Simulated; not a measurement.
# Se6Ga4, revPBE: a self-consistent calculation at fixed positions

Program: an electronic-structure code (development build), plane waves with its own PAW datasets. The cell matches entry 2020137 of the Crystallography Open Database, at 1.000 times its volume per atom.

## Input

Lengths are in Å, energies in eV and positions fractional. Keys for the starting density, mixing and convergence are left out.

```yaml
crystal:
  lattice:
    - [-3.33018046, 0.0, 5.82531567]
    - [2.07142225, -6.33005303, 0.0]
    - [3.33018046, 0.0, 5.82531567]
  atoms:
    - { symbol: Se, position: [0.8983, 0.8927, 0.6161] }
    - { symbol: Se, position: [0.3839, 0.3927, 0.1017] }
    - { symbol: Se, position: [0.586, 0.8884, 0.2504] }
    - { symbol: Se, position: [0.7496, 0.3884, 0.414] }
    - { symbol: Ga, position: [0.2733, 0.0033, 0.2131] }
    - { symbol: Ga, position: [0.7869, 0.5033, 0.7267] }
    - { symbol: Ga, position: [0.5798, 0.0, 0.5798] }
    - { symbol: Ga, position: [0.4202, 0.5, 0.4202] }
    - { symbol: Se, position: [0.2105, 0.8632, 0.9481] }
    - { symbol: Se, position: [0.0519, 0.3632, 0.7895] }
kpoints:
  mp_grid: { grid: [3, 3, 3], shift: [0.0, 0.0, 0.0] }
magnetization:
  spin_polarized: false
scf:
  occupations: { method: fermi_dirac }
  lower_state_search: "off"
hamiltonian:
  pseudopotentials: { kind: paw }
  xc: revpbe
basis:
  ecutwfc: 420
```

## Result

- Free energy: -47993.9723 eV per cell, -4799.3972 eV per atom (its zero depends on the PAW datasets)
- Energy extrapolated to zero smearing: -47993.9721 eV per cell
- Valence electrons: 148
- k-points at the start of the run: 10
- Spin: not polarised

Electrons near each atom are the smooth valence density's integral over a sphere (radii in Å: Se 1.40, Ga 1.40). The spheres may overlap, only waves up to 11 Å⁻¹ are summed, and the values aren't ionic charges.

| Atom | Electrons |
|---|---|
| Se 1 | 15.10 |
| Se 2 | 15.10 |
| Se 3 | 15.10 |
| Se 4 | 15.10 |
| Ga 5 | 12.18 |
| Ga 6 | 12.18 |
| Ga 7 | 12.16 |
| Ga 8 | 12.16 |
| Se 9 | 15.08 |
| Se 10 | 15.08 |

Long-wave Fourier components of the smooth valence density, as its integral over the cell times exp(-iG·r), in electrons:

| h k l | d, Å | Re | Im |
|---|---|---|---|
| 1 0 1 | 5.825 | -8.59 | 0.00 |
| 0 0 1 | 5.562 | -13.3 | -1.85 |
| 1 0 0 | 5.562 | -13.3 | 1.85 |
| 0 1 1 | 4.894 | 2.63 | -6.82 |
| 1 -1 0 | 4.894 | -2.63 | -6.82 |
| 1 1 1 | 4.287 | 0.77 | -15.0 |
| 1 -1 1 | 4.287 | -0.77 | -15.0 |
| 0 1 -1 | 3.706 | 2.72 | 8.98 |
| 1 1 0 | 3.706 | -2.72 | -8.98 |
| 1 0 2 | 3.310 | -4.76 | -2.21 |
| 2 0 1 | 3.310 | -4.76 | 2.21 |
| 1 0 -1 | 3.165 | 18.0 | -71.0 |
| 0 2 0 | 3.165 | 42.6 | 65.8 |
| 1 1 2 | 3.151 | 63.6 | 43.1 |

This state isn't known to be the ground state.
